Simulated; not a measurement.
# P2Au6Se6, r2SCAN: a self-consistent calculation at fixed positions

Program: an electronic-structure code (development build), plane waves with its own PAW datasets. The cell is a known structure type with other elements put in, at an estimated volume, with no exact symmetry. It was generated, and needn't be a real material.

## Input

Lengths are in Å, energies in eV and positions fractional. Keys for the starting density, mixing and convergence are left out.

```yaml
crystal:
  lattice:
    - [5.84332968, 3.32786604, 2.8928572]
    - [-5.65635896, 3.09319892, 2.79323408]
    - [-0.10974309, -6.53456842, 2.96984633]
  atoms:
    - { symbol: P, position: [0.979355, 0.96488, 0.967542] }
    - { symbol: P, position: [0.481024, 0.499484, 0.462487] }
    - { symbol: Au, position: [0.477963, 0.272351, 0.959081] }
    - { symbol: Au, position: [0.922527, 0.447813, 0.286976] }
    - { symbol: Au, position: [0.260894, 0.916561, 0.461196] }
    - { symbol: Au, position: [0.429452, 0.778991, 0.992261] }
    - { symbol: Au, position: [0.797161, 0.963555, 0.445332] }
    - { symbol: Au, position: [0.979726, 0.410724, 0.7748] }
    - { symbol: Se, position: [0.572084, 0.264293, 0.290602] }
    - { symbol: Se, position: [0.262757, 0.618185, 0.274565] }
    - { symbol: Se, position: [0.239001, 0.283013, 0.594697] }
    - { symbol: Se, position: [0.736653, 0.733165, 0.078645] }
    - { symbol: Se, position: [0.784706, 0.1332, 0.783753] }
    - { symbol: Se, position: [0.081091, 0.731317, 0.740439] }
kpoints:
  mp_grid: { grid: [3, 3, 3], shift: [0.0, 0.0, 0.0] }
magnetization:
  spin_polarized: false
scf:
  occupations: { method: fermi_dirac }
  lower_state_search: "off"
hamiltonian:
  pseudopotentials: { kind: paw }
  xc: r2scan
basis:
  ecutwfc: 500
```

## Result

- Free energy: -113364.6042 eV per cell, -8097.4717 eV per atom (its zero depends on the PAW datasets)
- Energy extrapolated to zero smearing: -113364.6024 eV per cell
- Valence electrons: 220
- k-points at the start of the run: 14
- Spin: not polarised

Electrons near each atom are the smooth valence density's integral over a sphere (radii in Å: P 1.39, Au 1.40, Se 1.40). The spheres may overlap, only waves up to 11 Å⁻¹ are summed, and the values aren't ionic charges.

| Atom | Electrons |
|---|---|
| P 1 | 4.23 |
| P 2 | 4.53 |
| Au 3 | 17.84 |
| Au 4 | 17.83 |
| Au 5 | 17.97 |
| Au 6 | 17.91 |
| Au 7 | 17.81 |
| Au 8 | 18.39 |
| Se 9 | 15.33 |
| Se 10 | 15.43 |
| Se 11 | 14.96 |
| Se 12 | 15.14 |
| Se 13 | 15.61 |
| Se 14 | 15.26 |

Long-wave Fourier components of the smooth valence density, as its integral over the cell times exp(-iG·r), in electrons:

| h k l | d, Å | Re | Im |
|---|---|---|---|
| 1 0 0 | 6.574 | 4.86 | -1.21 |
| 0 0 1 | 6.555 | -3.30 | -3.01 |
| 0 1 0 | 6.372 | -7.02 | -2.14 |
| 1 0 -1 | 5.755 | -33.8 | -7.83 |
| 1 -1 0 | 5.745 | -32.3 | 4.07 |
| 0 1 -1 | 5.553 | -30.7 | 0.52 |
| 1 -1 -1 | 4.351 | 7.50 | 0.91 |
| 1 -1 1 | 4.291 | -7.57 | -0.63 |
| 1 1 -1 | 4.195 | -1.06 | -2.24 |
| 1 0 1 | 3.996 | -17.4 | 41.0 |
| 0 1 1 | 3.972 | 0.70 | 21.4 |
| 1 1 0 | 3.915 | 1.71 | 19.8 |
| 2 -1 0 | 3.487 | -36.0 | 24.6 |
| 2 0 -1 | 3.463 | 33.5 | -8.45 |

This state isn't known to be the ground state.
